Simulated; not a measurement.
# O2GaLi, Hartree-Fock: a self-consistent calculation at fixed positions

Program: an electronic-structure code (development build), plane waves with its own PAW datasets. The cell matches entry 1541860 of the Crystallography Open Database, at 1.010 times its volume per atom.

## Input

Lengths are in Å, energies in eV and positions fractional. Keys for the starting density, mixing and convergence are left out.

```yaml
crystal:
  lattice:
    - [2.920597, 0.0, 0.0]
    - [-1.460298, 2.529311, 0.0]
    - [-1.460298, 0.843104, 4.837398]
  atoms:
    - { symbol: O, position: [0.2417, 0.7583, 0.7251] }
    - { symbol: O, position: [0.7583, 0.2417, 0.2749] }
    - { symbol: Ga, position: [0.5, 0.5, 0.5] }
    - { symbol: Li, position: [0.0, 0.0, 0.0] }
kpoints:
  mp_grid: { grid: [5, 5, 2], shift: [0, 0, 0] }
magnetization:
  spin_polarized: false
scf:
  occupations: { method: cold, width: 0.0141 }
hamiltonian:
  pseudopotentials: { kind: paw }
  xc: hf
basis:
  ecutwfc: 420
```

## Result

The hybrid ran on the mesh above. Its free energy and density were then corrected to a 7×7×4 mesh, by adding the change that a PBE run showed between the two meshes.

- Free energy: -5070.3213 eV per cell, -1267.5803 eV per atom (its zero depends on the PAW datasets)
- Valence electrons: 28
- k-points at the start of the run: 18
- Spin: not polarised

Electrons near each atom are the smooth valence density's integral over a sphere (radii in Å: O 0.95, Ga 1.40, Li 1.40). The spheres may overlap, only waves up to 11 Å⁻¹ are summed, and the values aren't ionic charges.

| Atom | Electrons |
|---|---|
| O 1 | 5.89 |
| O 2 | 5.89 |
| Ga 3 | 12.75 |
| Li 4 | 3.24 |

Long-wave Fourier components of the smooth valence density, as its integral over the cell times exp(-iG·r), in electrons:

| h k l | d, Å | Re | Im |
|---|---|---|---|
| 0 0 1 | 4.837 | -10.2 | 0.00 |
| 0 1 0 | 2.492 | -6.01 | 0.00 |
| 1 -1 -1 | 2.492 | -6.01 | 0.00 |
| 1 0 0 | 2.492 | -6.01 | 0.00 |
| 0 0 2 | 2.419 | 2.30 | 0.00 |
| 0 1 1 | 2.388 | 1.93 | 0.00 |
| 1 -1 0 | 2.388 | 1.93 | 0.00 |
| 1 0 -1 | 2.388 | 1.93 | 0.00 |
| 0 1 -1 | 2.075 | 15.2 | 0.00 |
| 1 -1 -2 | 2.075 | 15.2 | 0.00 |
| 1 0 1 | 2.075 | 15.2 | 0.00 |
| 0 1 2 | 1.907 | -3.87 | 0.00 |
| 1 0 -2 | 1.907 | -3.87 | 0.00 |
| 1 -1 1 | 1.907 | -3.87 | 0.00 |

This state isn't known to be the ground state.
